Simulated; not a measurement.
# Cu6P2Se8, r2SCAN: a self-consistent calculation at fixed positions

Program: an electronic-structure code (development build), plane waves with its own PAW datasets. The cell is a known structure type with other elements put in, then strained and with its atoms displaced. It was generated, and needn't be a real material.

## Input

Lengths are in Å, energies in eV and positions fractional. Keys for the starting density, mixing and convergence are left out.

```yaml
crystal:
  lattice:
    - [7.674777, 0.000651, 0.001677]
    - [0.000567, 6.68436, 0.004964]
    - [0.001399, 0.004758, 6.399998]
  atoms:
    - { symbol: Cu, position: [0.739239, 0.183614, 0.070088] }
    - { symbol: Cu, position: [0.751599, 0.816755, 0.602647] }
    - { symbol: Cu, position: [0.242844, 0.173455, 0.086997] }
    - { symbol: Cu, position: [0.236273, 0.808482, 0.581303] }
    - { symbol: P, position: [0.001949, 0.302808, 0.599486] }
    - { symbol: P, position: [0.490193, 0.680469, 0.110737] }
    - { symbol: Cu, position: [0.983693, 0.632944, 0.090792] }
    - { symbol: Cu, position: [0.507292, 0.393206, 0.587742] }
    - { symbol: Se, position: [0.988015, 0.302572, 0.242025] }
    - { symbol: Se, position: [0.504942, 0.690813, 0.777361] }
    - { symbol: Se, position: [0.985919, 0.632704, 0.731998] }
    - { symbol: Se, position: [0.500445, 0.393584, 0.195168] }
    - { symbol: Se, position: [0.750007, 0.826461, 0.214735] }
    - { symbol: Se, position: [0.768186, 0.168576, 0.723644] }
    - { symbol: Se, position: [0.269591, 0.831544, 0.238762] }
    - { symbol: Se, position: [0.232935, 0.165652, 0.722776] }
kpoints:
  mp_grid: { grid: [3, 3, 3], shift: [0.5, 0.0, 0.0] }
magnetization:
  spin_polarized: false
scf:
  occupations: { method: fermi_dirac }
  lower_state_search: "off"
hamiltonian:
  pseudopotentials: { kind: paw }
  xc: r2scan
basis:
  ecutwfc: 500
```

## Result

- Free energy: -85132.2858 eV per cell, -5320.7679 eV per atom (its zero depends on the PAW datasets)
- Energy extrapolated to zero smearing: -85132.2837 eV per cell
- Valence electrons: 252
- k-points at the start of the run: 14
- Spin: not polarised

Electrons near each atom are the smooth valence density's integral over a sphere (radii in Å: Cu 1.40, P 1.39, Se 1.40). The spheres may overlap, only waves up to 11 Å⁻¹ are summed, and the values aren't ionic charges.

| Atom | Electrons |
|---|---|
| Cu 1 | 18.72 |
| Cu 2 | 18.65 |
| Cu 3 | 18.58 |
| Cu 4 | 18.64 |
| P 5 | 5.02 |
| P 6 | 5.51 |
| Cu 7 | 18.61 |
| Cu 8 | 18.38 |
| Se 9 | 15.26 |
| Se 10 | 15.39 |
| Se 11 | 15.23 |
| Se 12 | 15.49 |
| Se 13 | 15.17 |
| Se 14 | 15.38 |
| Se 15 | 15.37 |
| Se 16 | 15.28 |

Long-wave Fourier components of the smooth valence density, as the integral over the cell of the density times exp(-iG·r), in electrons:

| h k l | d, Å | Re | Im |
|---|---|---|---|
| 1 0 0 | 7.675 | 2.66 | 5.49 |
| 0 1 0 | 6.684 | -2.68 | 4.76 |
| 0 0 1 | 6.400 | 7.02 | 2.63 |
| 1 1 0 | 5.041 | 5.16 | 4.10 |
| 1 -1 0 | 5.040 | 6.02 | -11.5 |
| 1 0 1 | 4.916 | 9.58 | -4.35 |
| 1 0 -1 | 4.914 | 17.3 | 14.0 |
| 0 1 1 | 4.626 | -12.4 | -23.2 |
| 0 1 -1 | 4.619 | 11.6 | -24.4 |
| 1 1 1 | 3.963 | -20.2 | 2.98 |
| 1 -1 -1 | 3.961 | -9.71 | -6.27 |
| 1 -1 1 | 3.958 | -12.6 | 5.94 |
| 1 1 -1 | 3.957 | -14.4 | -3.18 |
| 2 0 0 | 3.837 | -26.5 | 2.44 |

This state isn't known to be the ground state.
